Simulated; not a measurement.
# HSe2Na, BLYP: a self-consistent calculation at fixed positions

Program: an electronic-structure code (development build), plane waves with its own PAW datasets. The cell is a known structure type with other elements put in, at an estimated volume. It was generated, and needn't be a real material.

## Input

Lengths are in Å, energies in eV and positions fractional. Keys for the starting density, mixing and convergence are left out.

```yaml
crystal:
  lattice:
    - [2.027311, 3.511403, 0.0]
    - [-2.027311, 3.511403, 0.0]
    - [0.0, -2.340931, 5.349358]
  atoms:
    - { symbol: H, position: [0.5, 0.5, 0.5] }
    - { symbol: Se, position: [0.4176, 0.4176, 0.2528] }
    - { symbol: Se, position: [0.5824, 0.5824, 0.7472] }
    - { symbol: Na, position: [0.0, 0.0, 0.0] }
kpoints:
  mp_grid: { grid: [5, 5, 4], shift: [0.5, 0.5, 0.0] }
magnetization:
  spin_polarized: false
scf:
  occupations: { method: fermi_dirac, width: 0.1206 }
  lower_state_search: "off"
hamiltonian:
  pseudopotentials: { kind: paw }
  xc: blyp
basis:
  ecutwfc: 420
```

## Result

- Free energy: -12462.9286 eV per cell, -3115.7322 eV per atom (its zero depends on the PAW datasets)
- Energy extrapolated to zero smearing: -12462.8790 eV per cell
- Valence electrons: 42
- k-points at the start of the run: 33
- Spin: not polarised

Electrons near each atom are the smooth valence density's integral over a sphere (radii in Å: H 0.66, Se 1.40, Na 1.40). The spheres may overlap, only waves up to 11 Å⁻¹ are summed, and the values aren't ionic charges.

| Atom | Electrons |
|---|---|
| H 1 | 1.12 |
| Se 2 | 15.32 |
| Se 3 | 15.32 |
| Na 4 | 8.54 |

Long-wave Fourier components of the smooth valence density, as its integral over the cell times exp(-iG·r), in electrons:

| h k l | d, Å | Re | Im |
|---|---|---|---|
| 0 0 1 | 5.349 | 6.61 | 0.00 |
| 1 1 -1 | 3.430 | -14.1 | 0.00 |
| 0 1 0 | 3.430 | -14.1 | 0.00 |
| 1 0 0 | 3.430 | -14.1 | 0.00 |
| 1 1 0 | 3.217 | 19.1 | 0.00 |
| 0 1 -1 | 3.217 | 19.1 | 0.00 |
| 1 0 -1 | 3.217 | 19.1 | 0.00 |
| 0 0 2 | 2.675 | -13.7 | 0.00 |
| 1 1 -2 | 2.642 | -2.69 | 0.00 |
| 0 1 1 | 2.642 | -2.69 | 0.00 |
| 1 0 1 | 2.642 | -2.69 | 0.00 |
| 0 1 -2 | 2.369 | 21.1 | 0.00 |
| 1 0 -2 | 2.369 | 21.1 | 0.00 |
| 1 1 1 | 2.369 | 21.1 | 0.00 |

This state isn't known to be the ground state.
